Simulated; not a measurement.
# Zr5Tb, a composed functional: a self-consistent calculation at fixed positions

Program: an electronic-structure code (development build), plane waves with its own PAW datasets. The cell is a known structure type with other elements put in, at an estimated volume. It was generated, and needn't be a real material.

## Input

Lengths are in Å, energies in eV and positions fractional. Keys for the starting density, mixing and convergence are left out.

```yaml
crystal:
  lattice:
    - [5.585171, 0.0, 0.0]
    - [-2.792585, 4.836903, 0.0]
    - [0.0, 0.0, 4.495684]
  atoms:
    - { symbol: Zr, position: [0.3333, 0.6667, 0.0] }
    - { symbol: Zr, position: [0.6666, 0.3333, 0.0] }
    - { symbol: Zr, position: [0.5, 0.0, 0.5] }
    - { symbol: Zr, position: [0.5, 0.5, 0.5] }
    - { symbol: Zr, position: [0.0, 0.5, 0.5] }
    - { symbol: Tb, position: [0.0, 0.0, 0.0] }
kpoints:
  mp_grid: { grid: [4, 4, 4], shift: [0.0, 0.0, 0.5] }
magnetization:
  spin_polarized: false
scf:
  occupations: { method: fermi_dirac, width: 0.0743 }
  lower_state_search: "off"
hamiltonian:
  pseudopotentials: { kind: paw }
  xc: { exchange: { slater: 0.52, b88: 0.48 }, correlation: lda }
basis:
  ecutwfc: 420
```

## Result

- Free energy: -30659.7630 eV per cell, -5109.9605 eV per atom (its zero depends on the PAW datasets)
- Energy extrapolated to zero smearing: -30659.4464 eV per cell
- Valence electrons: 79
- k-points at the start of the run: 14
- Spin: not polarised

Electrons near each atom are the smooth valence density's integral over a sphere (radii in Å: Zr 1.40, Tb 1.40). The spheres may overlap, only waves up to 11 Å⁻¹ are summed, and the values aren't ionic charges.

| Atom | Electrons |
|---|---|
| Zr 1 | 10.65 |
| Zr 2 | 10.65 |
| Zr 3 | 10.69 |
| Zr 4 | 10.69 |
| Zr 5 | 10.69 |
| Tb 6 | 16.99 |

Long-wave Fourier components of the smooth valence density, as its integral over the cell times exp(-iG·r), in electrons:

| h k l | d, Å | Re | Im |
|---|---|---|---|
| 0 1 0 | 4.837 | -2.69 | 0.00 |
| 1 -1 0 | 4.837 | -2.69 | 0.00 |
| 1 0 0 | 4.837 | -2.69 | 0.00 |
| 0 0 1 | 4.496 | 6.26 | 0.00 |
| 0 1 1 | 3.293 | 12.5 | 0.00 |
| 0 1 -1 | 3.293 | 12.5 | 0.00 |
| 1 -1 1 | 3.293 | 12.5 | 0.00 |
| 1 -1 -1 | 3.293 | 12.5 | 0.00 |
| 1 0 1 | 3.293 | 12.5 | 0.00 |
| 1 0 -1 | 3.293 | 12.5 | 0.00 |
| 1 1 0 | 2.793 | 16.6 | 0.00 |
| 1 -2 0 | 2.793 | 16.6 | 0.00 |
| 2 -1 0 | 2.793 | 16.6 | 0.01 |
| 0 2 0 | 2.418 | 18.5 | 0.00 |

This state isn't known to be the ground state.
